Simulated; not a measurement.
# Pd3F, LDA: a self-consistent calculation at fixed positions

Program: an electronic-structure code (development build), plane waves with its own PAW datasets. The cell is a known structure type with other elements put in, at an estimated volume. It was generated, and needn't be a real material.

## Input

Lengths are in Å, energies in eV and positions fractional. Keys for the starting density, mixing and convergence are left out.

```yaml
crystal:
  lattice:
    - [3.70547068, 0.0, 0.0]
    - [0.0, 3.70547068, 0.0]
    - [0.0, 0.0, 3.70547068]
  atoms:
    - { symbol: Pd, position: [0.0, 0.5, 0.5] }
    - { symbol: Pd, position: [0.5, 0.0, 0.5] }
    - { symbol: Pd, position: [0.5, 0.5, 0.0] }
    - { symbol: F, position: [0.0, 0.0, 0.0] }
kpoints:
  mp_grid: { grid: [5, 5, 5], shift: [0.5, 0.5, 0.5] }
magnetization:
  spin_polarized: false
scf:
  occupations: { method: fermi_dirac, width: 0.0671 }
  lower_state_search: "off"
hamiltonian:
  pseudopotentials: { kind: paw }
  xc: lda
basis:
  ecutwfc: 420
```

## Result

- Free energy: -21323.9637 eV per cell, -5330.9909 eV per atom (its zero depends on the PAW datasets)
- Energy extrapolated to zero smearing: -21323.9332 eV per cell
- Valence electrons: 61
- k-points at the start of the run: 10
- Spin: not polarised

Electrons near each atom are the smooth valence density's integral over a sphere (radii in Å: Pd 1.40, F 0.96). The spheres may overlap, only waves up to 11 Å⁻¹ are summed, and the values aren't ionic charges.

| Atom | Electrons |
|---|---|
| Pd 1 | 17.41 |
| Pd 2 | 17.41 |
| Pd 3 | 17.41 |
| F 4 | 6.60 |

Long-wave Fourier components of the smooth valence density, as its integral over the cell times exp(-iG·r), in electrons:

| h k l | d, Å | Re | Im |
|---|---|---|---|
| 0 0 1 | 3.705 | -7.42 | 0.00 |
| 0 1 0 | 3.705 | -7.42 | 0.00 |
| 1 0 0 | 3.705 | -7.42 | 0.00 |
| 0 1 1 | 2.620 | -5.28 | 0.00 |
| 0 1 -1 | 2.620 | -5.28 | 0.00 |
| 1 0 1 | 2.620 | -5.28 | 0.00 |
| 1 0 -1 | 2.620 | -5.28 | 0.00 |
| 1 1 0 | 2.620 | -5.28 | 0.00 |
| 1 -1 0 | 2.620 | -5.28 | 0.00 |
| 1 1 1 | 2.139 | 28.7 | 0.00 |
| 1 1 -1 | 2.139 | 28.7 | 0.00 |
| 1 -1 1 | 2.139 | 28.7 | 0.00 |
| 1 -1 -1 | 2.139 | 28.7 | 0.00 |
| 0 0 2 | 1.853 | 23.3 | 0.00 |

This state isn't known to be the ground state.
